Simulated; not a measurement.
# SrTl, PBE: a self-consistent calculation at fixed positions

Program: an electronic-structure code (development build), plane waves with its own PAW datasets. The cell matches entry 1527197 of the Crystallography Open Database, at 0.996 times its volume per atom.

## Input

Lengths are in Å, energies in eV and positions fractional. Keys for the starting density, mixing and convergence are left out.

```yaml
crystal:
  lattice:
    - [4.031883, 0.0, 0.0]
    - [0.0, 4.031883, 0.0]
    - [0.0, 0.0, 4.031883]
  atoms:
    - { symbol: Sr, position: [0.0, 0.0, 0.0] }
    - { symbol: Tl, position: [0.5, 0.5, 0.5] }
kpoints:
  mp_grid: { grid: [5, 5, 5], shift: [0.0, 0.0, 0.0] }
magnetization:
  spin_polarized: false
scf:
  occupations: { method: fermi_dirac, width: 0.0575 }
  lower_state_search: "off"
hamiltonian:
  pseudopotentials: { kind: paw }
  xc: pbe
basis:
  ecutwfc: 420
```

## Result

- Free energy: -14989.1614 eV per cell, -7494.5807 eV per atom (its zero depends on the PAW datasets)
- Energy extrapolated to zero smearing: -14989.1459 eV per cell
- Valence electrons: 23
- k-points at the start of the run: 10
- Spin: not polarised

Electrons near each atom are the smooth valence density's integral over a sphere (radii in Å: Sr 1.40, Tl 1.40). The spheres may overlap, only waves up to 11 Å⁻¹ are summed, and the values aren't ionic charges.

| Atom | Electrons |
|---|---|
| Sr 1 | 8.03 |
| Tl 2 | 11.33 |

Long-wave Fourier components of the smooth valence density, as its integral over the cell times exp(-iG·r), in electrons:

| h k l | d, Å | Re | Im |
|---|---|---|---|
| 0 0 1 | 4.032 | -2.86 | 0.00 |
| 0 1 0 | 4.032 | -2.86 | 0.00 |
| 1 0 0 | 4.032 | -2.86 | 0.00 |
| 0 1 1 | 2.851 | 10.8 | 0.00 |
| 0 1 -1 | 2.851 | 10.8 | 0.00 |
| 1 0 1 | 2.851 | 10.8 | 0.00 |
| 1 0 -1 | 2.851 | 10.8 | 0.00 |
| 1 1 0 | 2.851 | 10.8 | 0.00 |
| 1 -1 0 | 2.851 | 10.8 | 0.00 |
| 1 1 1 | 2.328 | -1.61 | 0.00 |
| 1 1 -1 | 2.328 | -1.61 | 0.00 |
| 1 -1 1 | 2.328 | -1.61 | 0.00 |
| 1 -1 -1 | 2.328 | -1.61 | 0.00 |
| 0 0 2 | 2.016 | 6.21 | 0.00 |

This state isn't known to be the ground state.
